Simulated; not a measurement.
# Pb4Pt, r2SCAN: a self-consistent calculation at fixed positions

Program: an electronic-structure code (development build), plane waves with its own PAW datasets. The cell is a known structure type with other elements put in, at an estimated volume. It was generated, and needn't be a real material.

## Input

Lengths are in Å, energies in eV and positions fractional. Keys for the starting density, mixing and convergence are left out.

```yaml
crystal:
  lattice:
    - [-3.298724, 3.298724, 3.298724]
    - [3.298724, -3.298724, 3.298724]
    - [3.298724, 3.298724, -3.298724]
  atoms:
    - { symbol: Pb, position: [0.5, 0.5, 0.5] }
    - { symbol: Pb, position: [0.5, 0.0, 0.0] }
    - { symbol: Pb, position: [0.0, 0.0, 0.5] }
    - { symbol: Pb, position: [0.0, 0.5, 0.0] }
    - { symbol: Pt, position: [0.0, 0.0, 0.0] }
kpoints:
  mp_grid: { grid: [4, 4, 4], shift: [0.5, 0.5, 0.5] }
magnetization:
  spin_polarized: false
scf:
  occupations: { method: fermi_dirac }
  lower_state_search: "off"
hamiltonian:
  pseudopotentials: { kind: paw }
  xc: r2scan
basis:
  ecutwfc: 500
```

## Result

- Free energy: -60219.6142 eV per cell, -12043.9228 eV per atom (its zero depends on the PAW datasets)
- Energy extrapolated to zero smearing: -60219.5596 eV per cell
- Valence electrons: 74
- k-points at the start of the run: 6
- Spin: not polarised

Electrons near each atom are the smooth valence density's integral over a sphere (radii in Å: Pb 1.40, Pt 1.40). The spheres may overlap, only waves up to 11 Å⁻¹ are summed, and the values aren't ionic charges.

| Atom | Electrons |
|---|---|
| Pb 1 | 12.03 |
| Pb 2 | 12.03 |
| Pb 3 | 12.03 |
| Pb 4 | 12.03 |
| Pt 5 | 17.10 |

Long-wave Fourier components of the smooth valence density, as its integral over the cell times exp(-iG·r), in electrons:

| h k l | d, Å | Re | Im |
|---|---|---|---|
| 1 0 0 | 4.665 | 14.5 | 0.00 |
| 0 0 1 | 4.665 | 14.5 | 0.00 |
| 0 1 0 | 4.665 | 14.5 | 0.00 |
| 0 1 -1 | 4.665 | 14.5 | 0.00 |
| 1 0 -1 | 4.665 | 14.5 | 0.00 |
| 1 -1 0 | 4.665 | 14.5 | 0.00 |
| 1 1 -1 | 3.299 | -20.9 | 0.00 |
| 1 -1 1 | 3.299 | -20.9 | 0.00 |
| 1 -1 -1 | 3.299 | -20.9 | 0.00 |
| 0 1 -2 | 2.693 | 9.76 | 0.00 |
| 0 2 -1 | 2.693 | 9.76 | 0.00 |
| 1 0 1 | 2.693 | 9.76 | 0.00 |
| 1 1 0 | 2.693 | 9.76 | 0.00 |
| 1 1 -2 | 2.693 | 9.76 | 0.00 |

This state isn't known to be the ground state.
